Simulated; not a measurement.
# Bi2O2I2K2NiF4, r2SCAN +U: a self-consistent calculation at fixed positions

Program: an electronic-structure code (development build), plane waves with its own PAW datasets. The cell is a stack of two films. It was generated, and needn't be a real material.

## Input

Lengths are in Å, energies in eV and positions fractional. Keys for the starting density, mixing and convergence are left out.

```yaml
crystal:
  lattice:
    - [4.107785, 0.057023, -0.050171]
    - [-0.057023, -4.078034, -0.05827]
    - [-0.208104, 0.241694, 15.963368]
  atoms:
    - { symbol: Bi, position: [0.369575, 0.229012, 0.342527] }
    - { symbol: Bi, position: [0.925052, 0.711261, 0.202069] }
    - { symbol: O, position: [0.895057, 0.223143, 0.263116] }
    - { symbol: O, position: [0.360268, 0.723853, 0.274022] }
    - { symbol: I, position: [0.418673, 0.253844, 0.087677] }
    - { symbol: I, position: [0.886562, 0.735597, 0.454207] }
    - { symbol: K, position: [0.640038, 0.709561, 0.89287] }
    - { symbol: K, position: [0.593063, 0.726077, 0.660903] }
    - { symbol: Ni, position: [0.115936, 0.202691, 0.772332] }
    - { symbol: F, position: [0.120158, 0.745878, 0.763745] }
    - { symbol: F, position: [0.651537, 0.184516, 0.769482] }
    - { symbol: F, position: [0.156938, 0.184387, 0.651899] }
    - { symbol: F, position: [0.13168, 0.217705, 0.901411] }
kpoints:
  mp_grid: { grid: [5, 5, 2], shift: [0.5, 0.5, 0.0] }
magnetization:
  spin_polarized: false
scf:
  occupations: { method: fermi_dirac }
  lower_state_search: "off"
hamiltonian:
  pseudopotentials: { kind: paw }
  xc: r2scan
  hubbard:
    projectors: all-electron-ortho-atomic
    sites: [{ species: Ni, l: d, u: 7.08, j: 0.96 }]
basis:
  ecutwfc: 500
```

## Result

- Free energy: -53187.6925 eV per cell, -4091.3610 eV per atom (its zero depends on the PAW datasets)
- Energy extrapolated to zero smearing: -53187.6697 eV per cell
- Valence electrons: 140
- k-points at the start of the run: 26
- Spin: not polarised

Electrons near each atom are the smooth valence density's integral over a sphere (radii in Å: Bi 1.40, O 0.95, I 1.40, K 1.40, Ni 1.38, F 0.96). The spheres may overlap, only waves up to 11 Å⁻¹ are summed, and the values aren't ionic charges.

| Atom | Electrons |
|---|---|
| Bi 1 | 12.58 |
| Bi 2 | 12.71 |
| O 3 | 5.69 |
| O 4 | 5.72 |
| I 5 | 15.13 |
| I 6 | 15.11 |
| K 7 | 7.80 |
| K 8 | 7.86 |
| Ni 9 | 17.80 |
| F 10 | 6.76 |
| F 11 | 6.76 |
| F 12 | 6.70 |
| F 13 | 6.68 |

Eigenvalues of the Hubbard occupation matrices (for one spin):

- Ni 9 3d: 0.23 0.94 1.00 1.00 1.00

Long-wave Fourier components of the smooth valence density, as its integral over the cell times exp(-iG·r), in electrons:

| h k l | d, Å | Re | Im |
|---|---|---|---|
| 0 0 1 | 15.954 | 0.96 | 2.79 |
| 0 0 2 | 7.977 | -38.9 | 10.0 |
| 0 0 3 | 5.318 | -6.39 | -21.2 |
| 1 0 0 | 4.106 | 12.0 | -12.2 |
| 0 1 0 | 4.075 | 5.45 | -13.7 |
| 1 0 -1 | 4.001 | -15.8 | -17.0 |
| 0 0 4 | 3.989 | 8.11 | 1.23 |
| 0 1 -1 | 3.977 | -11.6 | -26.2 |
| 1 0 1 | 3.951 | -2.40 | 2.53 |
| 0 1 1 | 3.921 | 9.98 | -7.57 |
| 1 0 -2 | 3.689 | -12.3 | 4.51 |
| 0 1 -2 | 3.674 | -6.62 | 10.3 |
| 1 0 2 | 3.613 | -11.9 | 19.5 |
| 0 1 2 | 3.586 | -6.01 | 14.1 |

This state isn't known to be the ground state.
